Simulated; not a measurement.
# Cr3AlB4, PBE: a self-consistent calculation at fixed positions

Program: an electronic-structure code (development build), plane waves with its own PAW datasets. The cell is strained, with displaced atoms. It was generated, and needn't be a real material.

## Input

Lengths are in Å, energies in eV and positions fractional. Keys for the starting density, mixing and convergence are left out.

```yaml
crystal:
  lattice:
    - [2.987502, 4.4e-05, 7.0e-05]
    - [0.000118, 8.030064, -9.0e-06]
    - [7.0e-05, -3.0e-06, 2.967552]
  atoms:
    - { symbol: Cr, position: [0.009321, 0.317662, 0.981685] }
    - { symbol: Cr, position: [0.002514, 0.690359, 0.000852] }
    - { symbol: Al, position: [0.451504, 0.48669, 0.492963] }
    - { symbol: B, position: [0.532222, 0.215675, 0.501649] }
    - { symbol: B, position: [0.531519, 0.795639, 0.515545] }
    - { symbol: B, position: [0.029995, 0.101597, 0.492004] }
    - { symbol: B, position: [0.011904, 0.893594, 0.463058] }
    - { symbol: Cr, position: [0.495506, 0.001914, 0.009534] }
kpoints:
  mp_grid: { grid: [6, 3, 6], shift: [0.5, 0.5, 0.0] }
magnetization:
  spin_polarized: false
scf:
  occupations: { method: fermi_dirac }
  lower_state_search: "off"
hamiltonian:
  pseudopotentials: { kind: paw }
  xc: pbe
basis:
  ecutwfc: 420
```

## Result

- Free energy: -11296.9583 eV per cell, -1412.1198 eV per atom (its zero depends on the PAW datasets)
- Energy extrapolated to zero smearing: -11296.8688 eV per cell
- Valence electrons: 57
- k-points at the start of the run: 54
- Spin: not polarised

Electrons near each atom are the smooth valence density's integral over a sphere (radii in Å: Cr 1.40, Al 1.40, B 1.15). The spheres may overlap, only waves up to 11 Å⁻¹ are summed, and the values aren't ionic charges.

| Atom | Electrons |
|---|---|
| Cr 1 | 14.03 |
| Cr 2 | 13.90 |
| Al 3 | 2.74 |
| B 4 | 3.37 |
| B 5 | 3.42 |
| B 6 | 3.57 |
| B 7 | 3.70 |
| Cr 8 | 14.22 |

Long-wave Fourier components of the smooth valence density, as its integral over the cell times exp(-iG·r), in electrons:

| h k l | d, Å | Re | Im |
|---|---|---|---|
| 0 1 0 | 8.030 | 6.05 | -0.09 |
| 0 2 0 | 4.015 | -5.55 | 1.04 |
| 1 0 0 | 2.987 | 8.96 | -0.96 |
| 0 0 1 | 2.968 | 22.0 | 0.19 |
| 1 1 0 | 2.800 | -14.6 | 0.40 |
| 1 -1 0 | 2.800 | -13.7 | -0.40 |
| 0 1 -1 | 2.784 | -1.27 | 1.36 |
| 0 1 1 | 2.784 | 0.79 | -1.04 |
| 0 3 0 | 2.677 | 22.0 | -1.51 |
| 1 2 0 | 2.397 | -16.7 | 0.33 |
| 1 -2 0 | 2.397 | -17.0 | -0.94 |
| 0 2 -1 | 2.386 | -1.41 | 1.41 |
| 0 2 1 | 2.386 | -2.61 | -1.04 |
| 1 0 1 | 2.105 | 6.73 | 0.07 |

This state isn't known to be the ground state.
